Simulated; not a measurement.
# IrS6Ba2Ca, a composed functional: a self-consistent calculation at fixed positions

Program: an electronic-structure code (development build), plane waves with its own PAW datasets. The cell is a known structure type with other elements put in, then strained and with its atoms displaced. It was generated, and needn't be a real material.

## Input

Lengths are in Å, energies in eV and positions fractional. Keys for the starting density, mixing and convergence are left out.

```yaml
crystal:
  lattice:
    - [-0.000697, 4.813146, 4.811603]
    - [4.810053, -0.00091, 4.811815]
    - [4.809594, 4.812899, -0.00045]
  atoms:
    - { symbol: Ir, position: [0.502227, 0.495666, 0.515464] }
    - { symbol: S, position: [0.74181, 0.266532, 0.255383] }
    - { symbol: S, position: [0.258092, 0.732886, 0.266301] }
    - { symbol: S, position: [0.254436, 0.754587, 0.749295] }
    - { symbol: S, position: [0.73016, 0.274092, 0.728769] }
    - { symbol: S, position: [0.27051, 0.281428, 0.717904] }
    - { symbol: S, position: [0.730139, 0.749731, 0.255541] }
    - { symbol: Ba, position: [0.247941, 0.249543, 0.249579] }
    - { symbol: Ba, position: [0.754123, 0.73755, 0.759309] }
    - { symbol: Ca, position: [0.991507, 0.001402, 0.001278] }
kpoints:
  mp_grid: { grid: [3, 3, 3], shift: [0.0, 0.0, 0.0] }
magnetization:
  spin_polarized: false
scf:
  occupations: { method: tetrahedron }
  lower_state_search: "off"
hamiltonian:
  pseudopotentials: { kind: paw }
  xc: { exchange: slater, correlation: lyp }
basis:
  ecutwfc: 420
```

## Result

- Free energy: -29868.4274 eV per cell, -2986.8427 eV per atom (its zero depends on the PAW datasets)
- Valence electrons: 83
- k-points at the start of the run: 14
- Spin: not polarised

Electrons near each atom are the smooth valence density's integral over a sphere (radii in Å: Ir 1.40, S 1.32, Ba 1.40, Ca 1.40). The spheres may overlap, only waves up to 11 Å⁻¹ are summed, and the values aren't ionic charges.

| Atom | Electrons |
|---|---|
| Ir 1 | 16.58 |
| S 2 | 5.34 |
| S 3 | 5.31 |
| S 4 | 5.35 |
| S 5 | 5.56 |
| S 6 | 5.48 |
| S 7 | 5.37 |
| Ba 8 | 7.30 |
| Ba 9 | 7.31 |
| Ca 10 | 8.96 |

Long-wave Fourier components of the smooth valence density, as its integral over the cell times exp(-iG·r), in electrons:

| h k l | d, Å | Re | Im |
|---|---|---|---|
| 0 1 0 | 5.557 | -9.10 | -0.28 |
| 1 0 0 | 5.556 | -8.20 | 0.60 |
| 0 0 1 | 5.556 | -7.98 | 1.15 |
| 1 1 1 | 5.556 | -8.09 | 1.50 |
| 1 0 1 | 4.814 | 17.5 | -0.48 |
| 1 1 0 | 4.812 | 17.7 | 0.61 |
| 0 1 1 | 4.810 | 17.4 | -0.70 |
| 0 1 -1 | 3.403 | 19.5 | 3.00 |
| 1 -1 0 | 3.403 | 19.2 | -0.74 |
| 2 1 1 | 3.403 | 19.3 | -1.19 |
| 1 1 2 | 3.402 | 19.0 | -1.33 |
| 1 0 -1 | 3.402 | 19.3 | 1.99 |
| 1 2 1 | 3.402 | 19.3 | 1.59 |
| 1 -1 1 | 2.903 | -2.55 | 1.60 |

This state isn't known to be the ground state.
